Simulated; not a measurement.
# Bi2O4Cl, a composed functional: a self-consistent calculation at fixed positions

Program: an electronic-structure code (development build), plane waves with its own PAW datasets. The cell is a crystal's, with a point defect. It was generated, and needn't be a real material.

## Input

Lengths are in Å, energies in eV and positions fractional. Keys for the starting density, mixing and convergence are left out.

```yaml
crystal:
  lattice:
    - [4.022841, 0.092118, -0.156609]
    - [0.092118, 3.938778, 0.011949]
    - [-0.36051, 0.027506, 9.158569]
  atoms:
    - { symbol: Bi, position: [0.547073, 0.543124, 0.710139] }
    - { symbol: Bi, position: [0.503536, 0.43887, 0.284215] }
    - { symbol: O, position: [0.530957, 0.027685, 0.835299] }
    - { symbol: O, position: [0.00487, 0.447021, 0.845828] }
    - { symbol: O, position: [0.520542, 0.008294, 0.137236] }
    - { symbol: O, position: [0.003466, 0.481333, 0.153111] }
    - { symbol: Cl, position: [0.996015, 0.025665, 0.504292] }
kpoints:
  mp_grid: { grid: [5, 5, 2], shift: [0.5, 0.0, 0.0] }
magnetization:
  spin_polarized: false
scf:
  occupations: { method: fermi_dirac }
  lower_state_search: "off"
hamiltonian:
  pseudopotentials: { kind: paw }
  xc: { exchange: r2scan, correlation: pbe }
basis:
  ecutwfc: 500
```

## Result

- Free energy: -28166.1929 eV per cell, -4023.7418 eV per atom (its zero depends on the PAW datasets)
- Energy extrapolated to zero smearing: -28166.0630 eV per cell
- Valence electrons: 61
- k-points at the start of the run: 26
- Spin: not polarised

Electrons near each atom are the smooth valence density's integral over a sphere (radii in Å: Bi 1.40, O 0.95, Cl 1.28). The spheres may overlap, only waves up to 11 Å⁻¹ are summed, and the values aren't ionic charges.

| Atom | Electrons |
|---|---|
| Bi 1 | 12.57 |
| Bi 2 | 12.54 |
| O 3 | 5.41 |
| O 4 | 5.38 |
| O 5 | 5.37 |
| O 6 | 5.37 |
| Cl 7 | 6.21 |

Long-wave Fourier components of the smooth valence density, as its integral over the cell times exp(-iG·r), in electrons:

| h k l | d, Å | Re | Im |
|---|---|---|---|
| 0 0 1 | 9.137 | 0.77 | 0.68 |
| 0 0 2 | 4.569 | -20.9 | -1.59 |
| 1 0 0 | 4.010 | -14.4 | 4.59 |
| 0 1 0 | 3.936 | -13.5 | -5.19 |
| 1 0 -1 | 3.783 | 2.53 | -0.25 |
| 0 1 1 | 3.626 | -4.25 | -0.49 |
| 0 1 -1 | 3.603 | 4.38 | -1.49 |
| 1 0 1 | 3.571 | -2.76 | 0.04 |
| 1 0 -2 | 3.138 | 16.7 | -3.25 |
| 0 0 3 | 3.046 | -9.97 | -1.41 |
| 0 1 2 | 2.995 | 20.3 | 1.45 |
| 0 1 -2 | 2.969 | 13.2 | 1.27 |
| 1 0 2 | 2.903 | 17.0 | -1.75 |
| 1 1 0 | 2.877 | 0.11 | -1.18 |

This state isn't known to be the ground state.
